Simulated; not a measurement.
# Pt2Se4, PBE: a self-consistent calculation at fixed positions

Program: an electronic-structure code (development build), plane waves with its own PAW datasets. The cell is strained, with displaced atoms. It was generated, and needn't be a real material.

## Input

Lengths are in Å, energies in eV and positions fractional. Keys for the starting density, mixing and convergence are left out.

```yaml
crystal:
  lattice:
    - [2.085986, 3.335368, -5.301858]
    - [-1.827964, 3.279147, 0.059086]
    - [1.622284, 3.253146, 5.078926]
  atoms:
    - { symbol: Pt, position: [0.001338, 0.971566, 0.019226] }
    - { symbol: Pt, position: [0.469986, 0.994602, 0.496334] }
    - { symbol: Se, position: [0.038745, 0.375744, 0.299928] }
    - { symbol: Se, position: [0.540279, 0.326528, 0.796453] }
    - { symbol: Se, position: [0.48534, 0.594929, 0.226862] }
    - { symbol: Se, position: [0.949628, 0.679229, 0.719092] }
kpoints:
  mp_grid: { grid: [3, 6, 4], shift: [0.0, 0.0, 0.5] }
magnetization:
  spin_polarized: false
scf:
  occupations: { method: fermi_dirac, width: 0.0171 }
  lower_state_search: "off"
hamiltonian:
  pseudopotentials: { kind: paw }
  xc: pbe
basis:
  ecutwfc: 420
```

## Result

- Free energy: -46923.2825 eV per cell, -7820.5471 eV per atom (its zero depends on the PAW datasets)
- Energy extrapolated to zero smearing: -46923.2816 eV per cell
- Valence electrons: 100
- k-points at the start of the run: 36
- Spin: not polarised

Electrons near each atom are the smooth valence density's integral over a sphere (radii in Å: Pt 1.40, Se 1.40). The spheres may overlap, only waves up to 11 Å⁻¹ are summed, and the values aren't ionic charges.

| Atom | Electrons |
|---|---|
| Pt 1 | 17.24 |
| Pt 2 | 17.20 |
| Se 3 | 15.31 |
| Se 4 | 15.06 |
| Se 5 | 15.04 |
| Se 6 | 15.01 |

Long-wave Fourier components of the smooth valence density, as its integral over the cell times exp(-iG·r), in electrons:

| h k l | d, Å | Re | Im |
|---|---|---|---|
| 1 0 0 | 5.687 | -0.32 | 0.18 |
| 0 0 1 | 5.260 | -1.06 | -2.17 |
| 1 0 -1 | 5.174 | 29.0 | 4.18 |
| 0 1 1 | 3.565 | -1.23 | 5.97 |
| 1 1 0 | 3.490 | 0.07 | 4.95 |
| 1 1 1 | 3.286 | 3.91 | 4.29 |
| 1 0 1 | 3.214 | 2.58 | 2.49 |
| 0 1 0 | 3.195 | -4.64 | 1.01 |
| 2 0 -1 | 3.156 | 4.49 | -1.57 |
| 1 0 -2 | 2.935 | -0.18 | -0.91 |
| 2 0 0 | 2.843 | 56.9 | 1.81 |
| 1 -1 -1 | 2.810 | -10.8 | -0.20 |
| 2 1 0 | 2.793 | -17.9 | 6.04 |
| 0 1 2 | 2.755 | 56.2 | -3.27 |

This state isn't known to be the ground state.
